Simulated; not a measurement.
# Cu2Te2, PBE: a self-consistent calculation at fixed positions

Program: an electronic-structure code (development build), plane waves with its own PAW datasets. The cell is a known structure type with other elements put in, at an estimated volume. It was generated, and needn't be a real material.

## Input

Lengths are in Å, energies in eV and positions fractional. Keys for the starting density, mixing and convergence are left out.

```yaml
crystal:
  lattice:
    - [5.83363964, 2.91681982, 2.91681982]
    - [2.91681982, 5.83363964, 2.91681982]
    - [2.91681982, 2.91681982, 5.83363964]
  atoms:
    - { symbol: Cu, position: [0.0, 0.0, 0.0], spin: 1.0 }
    - { symbol: Cu, position: [0.5, 0.5, 0.5], spin: 1.0 }
    - { symbol: Te, position: [0.25, 0.25, 0.25] }
    - { symbol: Te, position: [0.75, 0.75, 0.75] }
kpoints:
  mp_grid: { grid: [5, 5, 5], shift: [0.5, 0.5, 0.5] }
magnetization:
  spin_polarized: true
scf:
  occupations: { method: fermi_dirac, width: 0.0485 }
hamiltonian:
  pseudopotentials: { kind: paw }
  xc: pbe
basis:
  ecutwfc: 420
```

## Result

- Free energy: -27209.6424 eV per cell, -6802.4106 eV per atom (its zero depends on the PAW datasets)
- Energy extrapolated to zero smearing: -27209.6266 eV per cell
- Valence electrons: 70
- k-points at the start of the run: 19
- Spin: collinear, with every site's spin moment under 0.01 μB

Electrons near each atom are the smooth valence density's integral over a sphere (radii in Å: Cu 1.40, Te 1.40). The spheres may overlap, only waves up to 11 Å⁻¹ are summed, and the values aren't ionic charges.

| Atom | Electrons |
|---|---|
| Cu 1 | 18.18 |
| Cu 2 | 18.18 |
| Te 3 | 14.01 |
| Te 4 | 14.01 |

Long-wave Fourier components of the smooth valence density, as the integral over the cell of the density times exp(-iG·r), in electrons:

| h k l | d, Å | Re | Im |
|---|---|---|---|
| 2 2 2 | 3.368 | 9.93 | 0.00 |
| 0 1 1 | 3.368 | 9.95 | 0.00 |
| 1 0 1 | 3.368 | 9.95 | 0.00 |
| 1 1 0 | 3.368 | 9.95 | 0.00 |
| 1 1 2 | 2.917 | 46.8 | 0.00 |
| 1 2 1 | 2.917 | 46.8 | 0.00 |
| 2 1 1 | 2.917 | 46.8 | 0.00 |
| 3 3 2 | 2.062 | 35.8 | 0.00 |
| 2 3 3 | 2.062 | 35.8 | 0.00 |
| 3 2 3 | 2.062 | 35.8 | 0.00 |
| 0 1 -1 | 2.062 | 35.8 | 0.00 |
| 1 0 -1 | 2.062 | 35.8 | 0.00 |
| 1 -1 0 | 2.062 | 35.8 | 0.00 |
| 3 1 2 | 1.759 | 10.5 | 0.00 |

This state isn't known to be the ground state.
